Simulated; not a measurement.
# BiSrLi2S4, BLYP: a self-consistent calculation at fixed positions

Program: an electronic-structure code (development build), plane waves with its own PAW datasets. The cell is a known structure type with other elements put in, at an estimated volume. It was generated, and needn't be a real material.

## Input

Lengths are in Å, energies in eV and positions fractional. Keys for the starting density, mixing and convergence are left out.

```yaml
crystal:
  lattice:
    - [-3.350198, 3.350198, 3.983612]
    - [3.350198, -3.350198, 3.983612]
    - [3.350198, 3.350198, -3.983612]
  atoms:
    - { symbol: Bi, position: [0.0, 0.0, 0.0] }
    - { symbol: Sr, position: [0.5, 0.5, 0.0] }
    - { symbol: Li, position: [0.25, 0.75, 0.5] }
    - { symbol: Li, position: [0.75, 0.25, 0.5] }
    - { symbol: S, position: [0.03526, 0.03526, 0.4132] }
    - { symbol: S, position: [0.96474, 0.37794, 0.0] }
    - { symbol: S, position: [0.62206, 0.62206, 0.5868] }
    - { symbol: S, position: [0.37794, 0.96474, 0.0] }
kpoints:
  mp_grid: { grid: [4, 4, 4], shift: [0.5, 0.5, 0.5] }
magnetization:
  spin_polarized: false
scf:
  occupations: { method: fermi_dirac }
  lower_state_search: "off"
hamiltonian:
  pseudopotentials: { kind: paw }
  xc: blyp
basis:
  ecutwfc: 420
```

## Result

- Free energy: -20026.0269 eV per cell, -2503.2534 eV per atom (its zero depends on the PAW datasets)
- Energy extrapolated to zero smearing: -20025.9672 eV per cell
- Valence electrons: 55
- k-points at the start of the run: 11
- Spin: not polarised

Electrons near each atom are the smooth valence density's integral over a sphere (radii in Å: Bi 1.40, Sr 1.40, Li 1.40, S 1.32). The spheres may overlap, only waves up to 11 Å⁻¹ are summed, and the values aren't ionic charges.

| Atom | Electrons |
|---|---|
| Bi 1 | 13.13 |
| Sr 2 | 7.98 |
| Li 3 | 2.77 |
| Li 4 | 2.77 |
| S 5 | 5.45 |
| S 6 | 5.45 |
| S 7 | 5.45 |
| S 8 | 5.45 |

Long-wave Fourier components of the smooth valence density, as its integral over the cell times exp(-iG·r), in electrons:

| h k l | d, Å | Re | Im |
|---|---|---|---|
| 0 1 0 | 5.128 | 6.72 | 0.00 |
| 0 1 -1 | 5.128 | 6.72 | 0.00 |
| 1 0 0 | 5.128 | 6.72 | 0.00 |
| 1 0 -1 | 5.128 | 6.72 | 0.00 |
| 0 0 1 | 4.738 | 14.7 | 0.00 |
| 1 -1 0 | 4.738 | 14.7 | 0.00 |
| 1 1 -1 | 3.984 | 3.19 | 0.00 |
| 1 -1 -1 | 3.350 | 6.83 | 0.00 |
| 1 -1 1 | 3.350 | 6.83 | 0.00 |
| 0 2 -1 | 3.049 | 16.1 | 8.69 |
| 1 1 0 | 3.049 | 16.1 | -8.69 |
| 1 1 -2 | 3.049 | 16.1 | -8.69 |
| 2 0 -1 | 3.049 | 16.1 | 8.69 |
| 0 1 1 | 2.805 | 2.00 | -4.29 |

This state isn't known to be the ground state.
